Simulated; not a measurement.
# Si4U2Cu4, PBE: a self-consistent calculation at fixed positions

Program: an electronic-structure code (development build), plane waves with its own PAW datasets. The cell matches entry 1534211 of the Crystallography Open Database, at 1.004 times its volume per atom.

## Input

Lengths are in Å, energies in eV and positions fractional. Keys for the starting density, mixing and convergence are left out.

```yaml
crystal:
  lattice:
    - [-1.99337131, 1.99337131, 4.97666853]
    - [1.99337131, -1.99337131, 4.97666853]
    - [3.98674261, 3.98674261, -9.95333705]
  atoms:
    - { symbol: Si, position: [0.382, 0.382, 0.0] }
    - { symbol: Si, position: [0.382, 0.382, 0.5] }
    - { symbol: Si, position: [0.618, 0.618, 0.0] }
    - { symbol: Si, position: [0.618, 0.618, 0.5] }
    - { symbol: U, position: [0.0, 0.0, 0.0], spin: 2.0 }
    - { symbol: U, position: [0.0, 0.0, 0.5], spin: 2.0 }
    - { symbol: Cu, position: [0.75, 0.25, 0.25], spin: 1.0 }
    - { symbol: Cu, position: [0.75, 0.25, 0.75], spin: 1.0 }
    - { symbol: Cu, position: [0.25, 0.75, 0.25], spin: 1.0 }
    - { symbol: Cu, position: [0.25, 0.75, 0.75], spin: 1.0 }
kpoints:
  mp_grid: { grid: [5, 5, 3], shift: [0.0, 0.0, 0.0] }
magnetization:
  spin_polarized: true
scf:
  occupations: { method: gaussian, width: 0.0203 }
hamiltonian:
  pseudopotentials: { kind: paw }
  xc: pbe
basis:
  ecutwfc: 420
```

## Result

- Free energy: -57228.1390 eV per cell, -5722.8139 eV per atom (its zero depends on the PAW datasets)
- Energy extrapolated to zero smearing: -57228.1371 eV per cell
- Valence electrons: 120
- k-points at the start of the run: 24
- Spin: collinear
- Total spin moment of the cell: about 5.0 μB

Electrons near each atom are the smooth valence density's integral over a sphere (radii in Å: Si 1.40, U 1.40, Cu 1.40). The spheres may overlap, only waves up to 11 Å⁻¹ are summed, and the values aren't ionic charges. The spin moments are the program's own, from other spheres that don't overlap.

| Atom | Electrons | Spin moment, μB |
|---|---|---|
| Si 1 | 3.69 | -0.01 |
| Si 2 | 3.69 | -0.01 |
| Si 3 | 3.69 | -0.01 |
| Si 4 | 3.69 | -0.01 |
| U 5 | 10.88 | 2.09 |
| U 6 | 10.88 | 2.09 |
| Cu 7 | 18.82 | 0.01 |
| Cu 8 | 18.82 | 0.01 |
| Cu 9 | 18.82 | 0.01 |
| Cu 10 | 18.82 | 0.01 |

Long-wave Fourier components of the smooth valence density, as the integral over the cell of the density times exp(-iG·r), in electrons:

| h k l | d, Å | Re | Im |
|---|---|---|---|
| 1 1 -2 | 4.977 | -47.9 | 0.00 |
| 0 1 0 | 3.701 | 9.46 | 0.00 |
| 0 1 -2 | 3.701 | 9.47 | 0.00 |
| 1 0 -2 | 3.701 | 9.47 | 0.00 |
| 1 0 0 | 3.701 | 9.46 | 0.00 |
| 1 -1 0 | 2.819 | -43.4 | 0.00 |
| 0 0 2 | 2.819 | -43.4 | 0.00 |
| 1 2 -4 | 2.550 | 9.43 | 0.00 |
| 1 2 -2 | 2.550 | 9.43 | 0.00 |
| 2 1 -4 | 2.550 | 9.43 | 0.00 |
| 2 1 -2 | 2.550 | 9.43 | 0.00 |
| 2 2 -4 | 2.488 | 58.1 | 0.00 |
| 0 2 -2 | 2.453 | 59.7 | 0.00 |
| 2 0 -2 | 2.453 | 59.7 | 0.00 |

This state isn't known to be the ground state. An open f shell has many self-consistent states, and a run often ends in a higher one.
